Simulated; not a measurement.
# Te2Ni2Lu7, a composed functional: a self-consistent calculation at fixed positions

Program: an electronic-structure code (development build), plane waves with its own PAW datasets. The cell is disordered. It was generated, and needn't be a real material.

## Input

Lengths are in Å, energies in eV and positions fractional. Keys for the starting density, mixing and convergence are left out.

```yaml
crystal:
  lattice:
    - [6.590878, 0.884481, 0.02452]
    - [-1.255286, 6.732486, 0.364727]
    - [-0.965038, -0.699868, 5.961992]
  atoms:
    - { symbol: Te, position: [0.468068, 0.874643, 0.685919] }
    - { symbol: Ni, position: [0.116273, 0.864714, 0.470675] }
    - { symbol: Ni, position: [0.157954, 0.751792, 0.848115] }
    - { symbol: Te, position: [0.881974, 0.11868, 0.530853] }
    - { symbol: Lu, position: [0.285888, 0.222483, 0.799825] }
    - { symbol: Lu, position: [0.04434, 0.47092, 0.380068] }
    - { symbol: Lu, position: [0.492876, 0.049303, 0.252669] }
    - { symbol: Lu, position: [0.689192, 0.542328, 0.639482] }
    - { symbol: Lu, position: [0.833863, 0.794307, 0.080574] }
    - { symbol: Lu, position: [0.822327, 0.226978, 0.968079] }
    - { symbol: Lu, position: [0.428719, 0.589763, 0.175444] }
kpoints:
  mp_grid: { grid: [3, 3, 3], shift: [0.5, 0.5, 0.5] }
magnetization:
  spin_polarized: false
scf:
  occupations: { method: gaussian, width: 0.0326 }
  lower_state_search: "off"
hamiltonian:
  pseudopotentials: { kind: paw }
  xc: { exchange: r2scan, correlation: pbesol }
basis:
  ecutwfc: 500
```

## Result

- Free energy: -128994.5170 eV per cell, -11726.7743 eV per atom (its zero depends on the PAW datasets)
- Energy extrapolated to zero smearing: -128994.5137 eV per cell
- Valence electrons: 243
- k-points at the start of the run: 14
- Spin: not polarised

Electrons near each atom are the smooth valence density's integral over a sphere (radii in Å: Te 1.40, Ni 1.38, Lu 1.40). The spheres may overlap, only waves up to 11 Å⁻¹ are summed, and the values aren't ionic charges.

| Atom | Electrons |
|---|---|
| Te 1 | 14.39 |
| Ni 2 | 17.81 |
| Ni 3 | 17.50 |
| Te 4 | 14.44 |
| Lu 5 | 22.88 |
| Lu 6 | 22.97 |
| Lu 7 | 22.93 |
| Lu 8 | 22.94 |
| Lu 9 | 22.98 |
| Lu 10 | 22.98 |
| Lu 11 | 22.90 |

Long-wave Fourier components of the smooth valence density, as the integral over the cell of the density times exp(-iG·r), in electrons:

| h k l | d, Å | Re | Im |
|---|---|---|---|
| 0 1 0 | 6.844 | 3.19 | 14.2 |
| 1 0 0 | 6.544 | 4.96 | 3.13 |
| 0 0 1 | 5.987 | 1.89 | 0.23 |
| 1 -1 0 | 4.870 | -15.3 | -3.85 |
| 1 0 -1 | 4.849 | -18.3 | 5.47 |
| 0 1 -1 | 4.601 | -6.97 | -6.08 |
| 1 1 0 | 4.601 | 1.67 | -5.67 |
| 0 1 1 | 4.417 | 18.5 | 1.19 |
| 1 0 1 | 4.083 | -5.41 | 16.4 |
| 1 -1 -1 | 3.974 | -12.7 | -4.19 |
| 1 1 -1 | 3.940 | -22.8 | 11.0 |
| 1 -1 1 | 3.609 | 35.5 | 27.1 |
| 0 2 0 | 3.422 | -10.3 | -17.1 |
| 1 1 1 | 3.413 | 32.6 | 33.9 |

This state isn't known to be the ground state. Spin polarisation was switched off, and a magnetic state may lie much lower.
